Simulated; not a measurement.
# W, a composed functional: a self-consistent calculation at fixed positions

Program: an electronic-structure code (development build), plane waves with its own PAW datasets. The cell matches entry 9006508 of the Crystallography Open Database, at 0.971 times its volume per atom.

## Input

Lengths are in Å, energies in eV and positions fractional. Keys for the starting density, mixing and convergence are left out.

```yaml
crystal:
  lattice:
    - [-1.59629941, 1.59629941, 1.59629941]
    - [1.59629941, -1.59629941, 1.59629941]
    - [1.59629941, 1.59629941, -1.59629941]
  atoms:
    - { symbol: W, position: [0.0, 0.0, 0.0], spin: 1.0 }
kpoints:
  mp_grid: { grid: [5, 5, 5], shift: [0, 0, 0] }
magnetization:
  spin_polarized: true
scf:
  occupations: { method: fermi_dirac, width: 0.0354 }
hamiltonian:
  pseudopotentials: { kind: paw }
  xc:
    exchange: pbe
    correlation: pbe
    exx: { coeff: 0.495, omega: 0.271 }
basis:
  ecutwfc: 420
```

## Result

The hybrid ran on the mesh above. Its free energy and density were then corrected to a 8×8×8 mesh, by adding the change that a PBE run showed between the two meshes.

- Free energy: -10386.7422 eV per cell, -10386.7422 eV per atom (its zero depends on the PAW datasets)
- Valence electrons: 14
- k-points at the start of the run: 10
- Spin: collinear, with every site's spin moment under 0.01 μB

Electrons near each atom are the smooth valence density's integral over a sphere (radii in Å: W 1.40). The spheres may overlap, only waves up to 11 Å⁻¹ are summed, and the values aren't ionic charges.

| Atom | Electrons |
|---|---|
| W 1 | 12.55 |

Long-wave Fourier components of the smooth valence density, as its integral over the cell times exp(-iG·r), in electrons:

| h k l | d, Å | Re | Im |
|---|---|---|---|
| 1 0 0 | 2.257 | 4.78 | 0.00 |
| 0 0 1 | 2.257 | 4.78 | 0.00 |
| 0 1 0 | 2.257 | 4.78 | 0.00 |
| 0 1 -1 | 2.257 | 4.78 | 0.00 |
| 1 0 -1 | 2.257 | 4.78 | 0.00 |
| 1 -1 0 | 2.257 | 4.78 | 0.00 |
| 1 1 -1 | 1.596 | 2.15 | 0.00 |
| 1 -1 1 | 1.596 | 2.15 | 0.00 |
| 1 -1 -1 | 1.596 | 2.15 | 0.00 |
| 1 0 1 | 1.303 | 1.05 | 0.00 |
| 0 1 1 | 1.303 | 1.05 | 0.00 |
| 0 1 -2 | 1.303 | 1.05 | 0.00 |
| 0 2 -1 | 1.303 | 1.05 | 0.00 |
| 1 0 -2 | 1.303 | 1.05 | 0.00 |

This state isn't known to be the ground state.
